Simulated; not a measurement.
# La2In2Se4O2, a composed functional: a self-consistent calculation at fixed positions

Program: an electronic-structure code (development build), plane waves with its own PAW datasets. The cell is a known structure type with other elements put in, at an estimated volume. It was generated, and needn't be a real material.

## Input

Lengths are in Å, energies in eV and positions fractional. Keys for the starting density, mixing and convergence are left out.

```yaml
crystal:
  lattice:
    - [4.257433, 0.0, 0.0]
    - [0.0, 4.239338, 0.0]
    - [0.0, 0.0, 13.229143]
  atoms:
    - { symbol: La, position: [0.25, 0.25, 0.0981] }
    - { symbol: La, position: [0.75, 0.75, 0.9019] }
    - { symbol: In, position: [0.25, 0.25, 0.6077] }
    - { symbol: In, position: [0.75, 0.75, 0.3923] }
    - { symbol: Se, position: [0.25, 0.25, 0.4118] }
    - { symbol: Se, position: [0.75, 0.75, 0.5882] }
    - { symbol: Se, position: [0.25, 0.25, 0.7903] }
    - { symbol: Se, position: [0.75, 0.75, 0.2097] }
    - { symbol: O, position: [0.75, 0.25, 0.0] }
    - { symbol: O, position: [0.25, 0.75, 0.0] }
kpoints:
  mp_grid: { grid: [4, 4, 2], shift: [0.0, 0.0, 0.0] }
magnetization:
  spin_polarized: false
scf:
  occupations: { method: fermi_dirac }
  lower_state_search: "off"
hamiltonian:
  pseudopotentials: { kind: paw }
  xc:
    exchange: { pbe: { weight: 1.0, kappa: 1.153, mu: 0.198 } }
    correlation: pbe
basis:
  ecutwfc: 420
```

## Result

- Free energy: -46624.6433 eV per cell, -4662.4643 eV per atom (its zero depends on the PAW datasets)
- Energy extrapolated to zero smearing: -46624.6430 eV per cell
- Valence electrons: 124
- k-points at the start of the run: 18
- Spin: not polarised

Electrons near each atom are the smooth valence density's integral over a sphere (radii in Å: La 1.40, In 1.40, Se 1.40, O 0.95). The spheres may overlap, only waves up to 11 Å⁻¹ are summed, and the values aren't ionic charges.

| Atom | Electrons |
|---|---|
| La 1 | 8.14 |
| La 2 | 8.14 |
| In 3 | 11.43 |
| In 4 | 11.43 |
| Se 5 | 15.02 |
| Se 6 | 15.02 |
| Se 7 | 15.11 |
| Se 8 | 15.11 |
| O 9 | 5.62 |
| O 10 | 5.62 |

Long-wave Fourier components of the smooth valence density, as its integral over the cell times exp(-iG·r), in electrons:

| h k l | d, Å | Re | Im |
|---|---|---|---|
| 0 0 1 | 13.229 | -9.55 | 0.00 |
| 0 0 2 | 6.615 | 9.49 | 0.00 |
| 0 0 3 | 4.410 | -0.02 | 0.00 |
| 1 0 1 | 4.053 | 16.1 | 0.00 |
| 1 0 -1 | 4.053 | -16.1 | 0.00 |
| 0 1 1 | 4.037 | 16.1 | 0.00 |
| 0 1 -1 | 4.037 | -16.1 | 0.00 |
| 1 0 2 | 3.580 | 6.77 | 0.00 |
| 1 0 -2 | 3.580 | -6.77 | 0.00 |
| 0 1 2 | 3.569 | 6.78 | 0.00 |
| 0 1 -2 | 3.569 | -6.78 | 0.00 |
| 0 0 4 | 3.307 | -13.8 | 0.00 |
| 1 0 3 | 3.063 | -32.6 | 0.00 |
| 1 0 -3 | 3.063 | 32.6 | 0.00 |

This state isn't known to be the ground state.
